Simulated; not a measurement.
# I6Pr2, PBE: a self-consistent calculation at fixed positions

Program: an electronic-structure code (development build), plane waves with its own PAW datasets. The cell is a known structure type with other elements put in, at an estimated volume. It was generated, and needn't be a real material.

## Input

Lengths are in Å, energies in eV and positions fractional. Keys for the starting density, mixing and convergence are left out.

```yaml
crystal:
  lattice:
    - [4.253474, 7.36723, 0.0]
    - [-4.253474, 7.36723, 0.0]
    - [0.0, 0.0, 4.740824]
  atoms:
    - { symbol: I, position: [0.2971, 0.0858, 0.25] }
    - { symbol: I, position: [0.9142, 0.3829, 0.75] }
    - { symbol: I, position: [0.6171, 0.2971, 0.25] }
    - { symbol: I, position: [0.7029, 0.9142, 0.75] }
    - { symbol: I, position: [0.0858, 0.6171, 0.25] }
    - { symbol: I, position: [0.3829, 0.7029, 0.75] }
    - { symbol: Pr, position: [0.6667, 0.6666, 0.25] }
    - { symbol: Pr, position: [0.3334, 0.3333, 0.75] }
kpoints:
  mp_grid: { grid: [3, 3, 4], shift: [0.0, 0.0, 0.0] }
magnetization:
  spin_polarized: false
scf:
  occupations: { method: fermi_dirac }
  lower_state_search: "off"
hamiltonian:
  pseudopotentials: { kind: paw }
  xc: pbe
basis:
  ecutwfc: 420
```

## Result

- Free energy: -58956.2719 eV per cell, -7369.5340 eV per atom (its zero depends on the PAW datasets)
- Energy extrapolated to zero smearing: -58955.7227 eV per cell
- Valence electrons: 128
- k-points at the start of the run: 15
- Spin: not polarised

Electrons near each atom are the smooth valence density's integral over a sphere (radii in Å: I 1.40, Pr 1.40). The spheres may overlap, only waves up to 11 Å⁻¹ are summed, and the values aren't ionic charges.

| Atom | Electrons |
|---|---|
| I 1 | 15.13 |
| I 2 | 15.13 |
| I 3 | 15.13 |
| I 4 | 15.13 |
| I 5 | 15.13 |
| I 6 | 15.13 |
| Pr 7 | 10.30 |
| Pr 8 | 10.30 |

Long-wave Fourier components of the smooth valence density, as the integral over the cell of the density times exp(-iG·r), in electrons:

| h k l | d, Å | Re | Im |
|---|---|---|---|
| 0 1 0 | 7.367 | -16.2 | 0.00 |
| 1 0 0 | 7.367 | -16.2 | 0.00 |
| 1 1 0 | 7.367 | -16.2 | 0.00 |
| 1 -1 0 | 4.253 | -13.7 | -0.01 |
| 1 2 0 | 4.253 | -13.7 | 0.01 |
| 2 1 0 | 4.253 | -13.7 | -0.01 |
| 0 1 1 | 3.987 | -6.63 | 0.00 |
| 0 1 -1 | 3.987 | 6.63 | 0.00 |
| 1 0 1 | 3.987 | -6.63 | 0.00 |
| 1 0 -1 | 3.987 | 6.63 | 0.00 |
| 1 1 1 | 3.987 | 6.63 | 0.00 |
| 1 1 -1 | 3.987 | -6.63 | 0.00 |
| 0 2 0 | 3.684 | -13.1 | 0.00 |
| 2 0 0 | 3.684 | -13.1 | 0.00 |

This state isn't known to be the ground state. Spin polarisation was switched off, and a magnetic state may lie much lower.
